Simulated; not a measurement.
# Pd16Pb8, PBEsol: a self-consistent calculation at fixed positions

Program: an electronic-structure code (development build), plane waves with its own PAW datasets. The cell is a crystal's, with a point defect. It was generated, and needn't be a real material.

## Input

Lengths are in Å, energies in eV and positions fractional. Keys for the starting density, mixing and convergence are left out.

```yaml
crystal:
  lattice:
    - [6.17983, 4.330836, -0.032301]
    - [-6.360902, 4.575577, 0.013446]
    - [-0.032538, -0.018127, 8.572653]
  atoms:
    - { symbol: Pd, position: [0.131867, 0.106076, 0.209048] }
    - { symbol: Pd, position: [0.636024, 0.627586, 0.195539] }
    - { symbol: Pb, position: [0.602505, 0.147809, 0.699294] }
    - { symbol: Pd, position: [0.121672, 0.621662, 0.699836] }
    - { symbol: Pd, position: [0.877764, 0.33864, 0.289109] }
    - { symbol: Pd, position: [0.39742, 0.875295, 0.268505] }
    - { symbol: Pd, position: [0.358198, 0.387604, 0.779307] }
    - { symbol: Pd, position: [0.862891, 0.900644, 0.819364] }
    - { symbol: Pd, position: [0.193444, 0.021088, 0.545357] }
    - { symbol: Pd, position: [0.71427, 0.529136, 0.554816] }
    - { symbol: Pd, position: [0.552227, 0.220424, 0.077865] }
    - { symbol: Pd, position: [0.029341, 0.677863, 0.09386] }
    - { symbol: Pd, position: [0.938559, 0.256923, 0.94971] }
    - { symbol: Pd, position: [0.442995, 0.791738, 0.947806] }
    - { symbol: Pd, position: [0.265165, 0.478876, 0.4428] }
    - { symbol: Pd, position: [0.792542, 0.984638, 0.436514] }
    - { symbol: Pb, position: [0.967584, 0.291847, 0.623653] }
    - { symbol: Pb, position: [0.467259, 0.746617, 0.586845] }
    - { symbol: Pb, position: [0.281401, 0.522149, 0.127153] }
    - { symbol: Pb, position: [0.815146, 0.999832, 0.103944] }
    - { symbol: Pb, position: [0.194889, 0.037007, 0.883394] }
    - { symbol: Pd, position: [0.772636, 0.546772, 0.861296] }
    - { symbol: Pb, position: [0.493033, 0.254736, 0.399429] }
    - { symbol: Pb, position: [0.003552, 0.705618, 0.396565] }
kpoints:
  mp_grid: { grid: [3, 3, 2], shift: [0.5, 0.0, 0.0] }
magnetization:
  spin_polarized: false
scf:
  occupations: { method: fermi_dirac, width: 0.1363 }
  lower_state_search: "off"
hamiltonian:
  pseudopotentials: { kind: paw }
  xc: pbesol
basis:
  ecutwfc: 420
```

## Result

- Free energy: -204543.2232 eV per cell, -8522.6343 eV per atom (its zero depends on the PAW datasets)
- Energy extrapolated to zero smearing: -204542.8474 eV per cell
- Valence electrons: 400
- k-points at the start of the run: 10
- Spin: not polarised

Electrons near each atom are the smooth valence density's integral over a sphere (radii in Å: Pd 1.40, Pb 1.40). The spheres may overlap, only waves up to 11 Å⁻¹ are summed, and the values aren't ionic charges.

| Atom | Electrons |
|---|---|
| Pd 1 | 17.24 |
| Pd 2 | 17.11 |
| Pb 3 | 12.10 |
| Pd 4 | 17.27 |
| Pd 5 | 17.14 |
| Pd 6 | 17.09 |
| Pd 7 | 17.06 |
| Pd 8 | 17.33 |
| Pd 9 | 17.17 |
| Pd 10 | 17.32 |
| Pd 11 | 17.04 |
| Pd 12 | 17.23 |
| Pd 13 | 17.38 |
| Pd 14 | 17.13 |
| Pd 15 | 17.38 |
| Pd 16 | 17.13 |
| Pb 17 | 12.22 |
| Pb 18 | 12.15 |
| Pb 19 | 12.19 |
| Pb 20 | 12.40 |
| Pb 21 | 12.14 |
| Pd 22 | 17.12 |
| Pb 23 | 12.15 |
| Pb 24 | 12.15 |

Long-wave Fourier components of the smooth valence density, as the integral over the cell of the density times exp(-iG·r), in electrons:

| h k l | d, Å | Re | Im |
|---|---|---|---|
| 0 0 1 | 8.572 | 1.50 | -9.22 |
| 0 1 0 | 7.398 | -10.7 | 1.80 |
| 1 0 0 | 7.124 | 15.8 | 3.55 |
| 1 -1 0 | 6.266 | -1.61 | 4.51 |
| 0 1 1 | 5.603 | 9.77 | -7.37 |
| 0 1 -1 | 5.598 | 8.90 | 13.1 |
| 1 0 -1 | 5.500 | 3.86 | 4.78 |
| 1 0 1 | 5.458 | 2.03 | 15.1 |
| 1 -1 -1 | 5.077 | -5.06 | -5.53 |
| 1 -1 1 | 5.041 | 2.57 | 11.4 |
| 1 1 0 | 4.451 | 12.8 | -8.09 |
| 0 0 2 | 4.286 | -0.62 | -4.57 |
| 1 1 -1 | 3.957 | 12.5 | -2.91 |
| 1 1 1 | 3.943 | -8.48 | -9.56 |

This state isn't known to be the ground state.
